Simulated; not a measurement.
# SrCl, PBE: a self-consistent calculation at fixed positions

Program: an electronic-structure code (development build), plane waves with its own PAW datasets. The cell is a known structure type with other elements put in, at an estimated volume. It was generated, and needn't be a real material.

## Input

Lengths are in Å, energies in eV and positions fractional. Keys for the starting density, mixing and convergence are left out.

```yaml
crystal:
  lattice:
    - [0.0, 3.058899, 3.058899]
    - [3.058899, 0.0, 3.058899]
    - [3.058899, 3.058899, 0.0]
  atoms:
    - { symbol: Sr, position: [0.0, 0.0, 0.0] }
    - { symbol: Cl, position: [0.5, 0.5, 0.5] }
kpoints:
  mp_grid: { grid: [5, 5, 5], shift: [0.0, 0.0, 0.0] }
magnetization:
  spin_polarized: false
scf:
  occupations: { method: fermi_dirac }
  lower_state_search: "off"
hamiltonian:
  pseudopotentials: { kind: paw }
  xc: pbe
basis:
  ecutwfc: 420
```

## Result

- Free energy: -4626.8300 eV per cell, -2313.4150 eV per atom (its zero depends on the PAW datasets)
- Energy extrapolated to zero smearing: -4626.8070 eV per cell
- Valence electrons: 17
- k-points at the start of the run: 10
- Spin: not polarised

Electrons near each atom are the smooth valence density's integral over a sphere (radii in Å: Sr 1.40, Cl 1.28). The spheres may overlap, only waves up to 11 Å⁻¹ are summed, and the values aren't ionic charges.

| Atom | Electrons |
|---|---|
| Sr 1 | 8.07 |
| Cl 2 | 6.24 |

Long-wave Fourier components of the smooth valence density, as its integral over the cell times exp(-iG·r), in electrons:

| h k l | d, Å | Re | Im |
|---|---|---|---|
| 0 0 1 | 3.532 | 1.22 | 0.00 |
| 0 1 0 | 3.532 | 1.22 | 0.00 |
| 1 0 0 | 3.532 | 1.22 | 0.00 |
| 1 1 1 | 3.532 | 1.22 | 0.00 |
| 0 1 1 | 3.059 | 8.30 | 0.00 |
| 1 0 1 | 3.059 | 8.30 | 0.00 |
| 1 1 0 | 3.059 | 8.30 | 0.00 |
| 0 1 -1 | 2.163 | 4.57 | 0.00 |
| 1 0 -1 | 2.163 | 4.57 | 0.00 |
| 1 1 2 | 2.163 | 4.57 | 0.00 |
| 1 -1 0 | 2.163 | 4.57 | 0.00 |
| 1 2 1 | 2.163 | 4.57 | 0.00 |
| 2 1 1 | 2.163 | 4.57 | 0.00 |
| 0 1 2 | 1.845 | 0.87 | 0.00 |

This state isn't known to be the ground state.
